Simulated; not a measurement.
# Hf2Ge2Te8, PBE: a self-consistent calculation at fixed positions

Program: an electronic-structure code (development build), plane waves with its own PAW datasets. The cell is disordered. It was generated, and needn't be a real material.

## Input

Lengths are in Å, energies in eV and positions fractional. Keys for the starting density, mixing and convergence are left out.

```yaml
crystal:
  lattice:
    - [7.70295, -1.077505, -0.040436]
    - [-1.021848, 7.000641, 0.260984]
    - [-1.240419, 0.748717, 7.32514]
  atoms:
    - { symbol: Hf, position: [0.375181, 0.747201, 0.792332] }
    - { symbol: Hf, position: [0.954205, 0.502984, 0.975168] }
    - { symbol: Ge, position: [0.944725, 0.967168, 0.017146] }
    - { symbol: Ge, position: [0.302895, 0.42003, 0.486271] }
    - { symbol: Te, position: [0.599564, 0.228266, 0.69164] }
    - { symbol: Te, position: [0.303049, 0.282973, 0.026868] }
    - { symbol: Te, position: [0.636549, 0.093172, 0.12095] }
    - { symbol: Te, position: [0.642516, 0.614735, 0.178582] }
    - { symbol: Te, position: [0.892325, 0.357876, 0.422364] }
    - { symbol: Te, position: [0.713642, 0.691469, 0.59215] }
    - { symbol: Te, position: [0.151816, 0.787769, 0.355517] }
    - { symbol: Te, position: [0.074829, 0.029281, 0.647108] }
kpoints:
  mp_grid: { grid: [3, 3, 3], shift: [0.5, 0.0, 0.5] }
magnetization:
  spin_polarized: false
scf:
  occupations: { method: fermi_dirac }
  lower_state_search: "off"
hamiltonian:
  pseudopotentials: { kind: paw }
  xc: pbe
basis:
  ecutwfc: 420
```

## Result

- Free energy: -95868.0561 eV per cell, -7989.0047 eV per atom (its zero depends on the PAW datasets)
- Energy extrapolated to zero smearing: -95867.8806 eV per cell
- Valence electrons: 208
- k-points at the start of the run: 14
- Spin: not polarised

Electrons near each atom are the smooth valence density's integral over a sphere (radii in Å: Hf 1.40, Ge 1.40, Te 1.40). The spheres may overlap, only waves up to 11 Å⁻¹ are summed, and the values aren't ionic charges.

| Atom | Electrons |
|---|---|
| Hf 1 | 23.50 |
| Hf 2 | 23.50 |
| Ge 3 | 12.51 |
| Ge 4 | 12.48 |
| Te 5 | 13.97 |
| Te 6 | 13.95 |
| Te 7 | 13.95 |
| Te 8 | 13.97 |
| Te 9 | 13.98 |
| Te 10 | 13.97 |
| Te 11 | 13.97 |
| Te 12 | 13.96 |

Long-wave Fourier components of the smooth valence density, as the integral over the cell of the density times exp(-iG·r), in electrons:

| h k l | d, Å | Re | Im |
|---|---|---|---|
| 1 0 0 | 7.386 | 8.23 | 3.79 |
| 0 0 1 | 7.292 | 13.2 | 13.6 |
| 0 1 0 | 6.752 | -19.2 | 7.49 |
| 1 -1 0 | 5.783 | -7.36 | -3.67 |
| 1 0 -1 | 5.617 | -10.2 | 18.4 |
| 0 1 1 | 5.263 | -6.31 | 5.76 |
| 1 -1 -1 | 5.089 | -4.15 | 5.64 |
| 1 0 1 | 4.846 | 17.0 | -5.06 |
| 0 1 -1 | 4.694 | 10.4 | -10.3 |
| 1 1 0 | 4.444 | 6.71 | -7.71 |
| 1 -1 1 | 4.124 | -17.1 | -2.45 |
| 1 1 -1 | 3.817 | -32.2 | -3.36 |
| 1 1 1 | 3.773 | -8.81 | 19.8 |
| 2 0 0 | 3.693 | 2.20 | 4.74 |

This state isn't known to be the ground state.
